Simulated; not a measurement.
# Mg2Cl4O4H8, PBE: a self-consistent calculation at fixed positions

Program: an electronic-structure code (development build), plane waves with its own PAW datasets. The cell is strained, with displaced atoms. It was generated, and needn't be a real material.

## Input

Lengths are in Å, energies in eV and positions fractional. Keys for the starting density, mixing and convergence are left out.

```yaml
crystal:
  lattice:
    - [3.705669, 4.283598, 0.001393]
    - [3.133248, -4.28033, 3.614961]
    - [4.268219, -4.278336, -3.609002]
  atoms:
    - { symbol: Mg, position: [0.98274, 0.982857, 0.009575] }
    - { symbol: Mg, position: [0.039902, 0.497394, 0.49487] }
    - { symbol: Cl, position: [0.232552, 0.926089, 0.329813] }
    - { symbol: Cl, position: [0.245493, 0.414367, 0.84323] }
    - { symbol: Cl, position: [0.744806, 0.611102, 0.158463] }
    - { symbol: Cl, position: [0.766904, 0.10056, 0.673691] }
    - { symbol: O, position: [0.222699, 0.864631, 0.880894] }
    - { symbol: O, position: [0.233217, 0.382577, 0.369015] }
    - { symbol: O, position: [0.763505, 0.599244, 0.62436] }
    - { symbol: O, position: [0.765284, 0.120148, 0.109083] }
    - { symbol: H, position: [0.37576, 0.966358, 0.815822] }
    - { symbol: H, position: [0.405487, 0.451302, 0.325498] }
    - { symbol: H, position: [0.226217, 0.733118, 0.887263] }
    - { symbol: H, position: [0.231845, 0.216122, 0.386708] }
    - { symbol: H, position: [0.599813, 0.549231, 0.703942] }
    - { symbol: H, position: [0.599055, 0.030022, 0.19278] }
    - { symbol: H, position: [0.783984, 0.773391, 0.612096] }
    - { symbol: H, position: [0.754271, 0.254209, 0.121941] }
kpoints:
  mp_grid: { grid: [3, 3, 3], shift: [0.5, 0.0, 0.0] }
magnetization:
  spin_polarized: false
scf:
  occupations: { method: fermi_dirac }
  lower_state_search: "off"
hamiltonian:
  pseudopotentials: { kind: paw }
  xc: pbe
basis:
  ecutwfc: 420
```

## Result

- Free energy: -10574.6950 eV per cell, -587.4831 eV per atom (its zero depends on the PAW datasets)
- Energy extrapolated to zero smearing: -10574.6950 eV per cell
- Valence electrons: 80
- k-points at the start of the run: 14
- Spin: not polarised

Electrons near each atom are the smooth valence density's integral over a sphere (radii in Å: Mg 1.40, Cl 1.28, O 0.95, H 0.66). The spheres may overlap, only waves up to 11 Å⁻¹ are summed, and the values aren't ionic charges.

| Atom | Electrons |
|---|---|
| Mg 1 | 9.35 |
| Mg 2 | 9.29 |
| Cl 3 | 6.27 |
| Cl 4 | 6.25 |
| Cl 5 | 6.27 |
| Cl 6 | 6.26 |
| O 7 | 6.14 |
| O 8 | 5.99 |
| O 9 | 5.87 |
| O 10 | 6.01 |
| H 11 | 0.98 |
| H 12 | 0.95 |
| H 13 | 1.49 |
| H 14 | 0.91 |
| H 15 | 0.88 |
| H 16 | 0.81 |
| H 17 | 0.82 |
| H 18 | 1.19 |

Long-wave Fourier components of the smooth valence density, as its integral over the cell times exp(-iG·r), in electrons:

| h k l | d, Å | Re | Im |
|---|---|---|---|
| 0 0 1 | 6.411 | 1.63 | -0.59 |
| 0 1 0 | 5.758 | -0.34 | 0.64 |
| 1 0 0 | 5.566 | 18.7 | -1.13 |
| 0 1 1 | 5.560 | 18.0 | 0.77 |
| 1 -1 0 | 4.405 | 1.29 | 2.01 |
| 1 -1 -1 | 4.282 | 11.1 | 1.27 |
| 1 0 1 | 4.234 | -0.98 | 2.81 |
| 1 0 -1 | 4.173 | 0.98 | 3.07 |
| 1 1 0 | 3.692 | 1.43 | 3.52 |
| 1 1 1 | 3.659 | 19.7 | 3.10 |
| 0 1 -1 | 3.612 | 21.7 | 3.04 |
| 0 1 2 | 3.467 | 0.03 | -0.66 |
| 1 -1 1 | 3.208 | 7.79 | -2.81 |
| 0 0 2 | 3.206 | 6.73 | -0.06 |

This state isn't known to be the ground state.
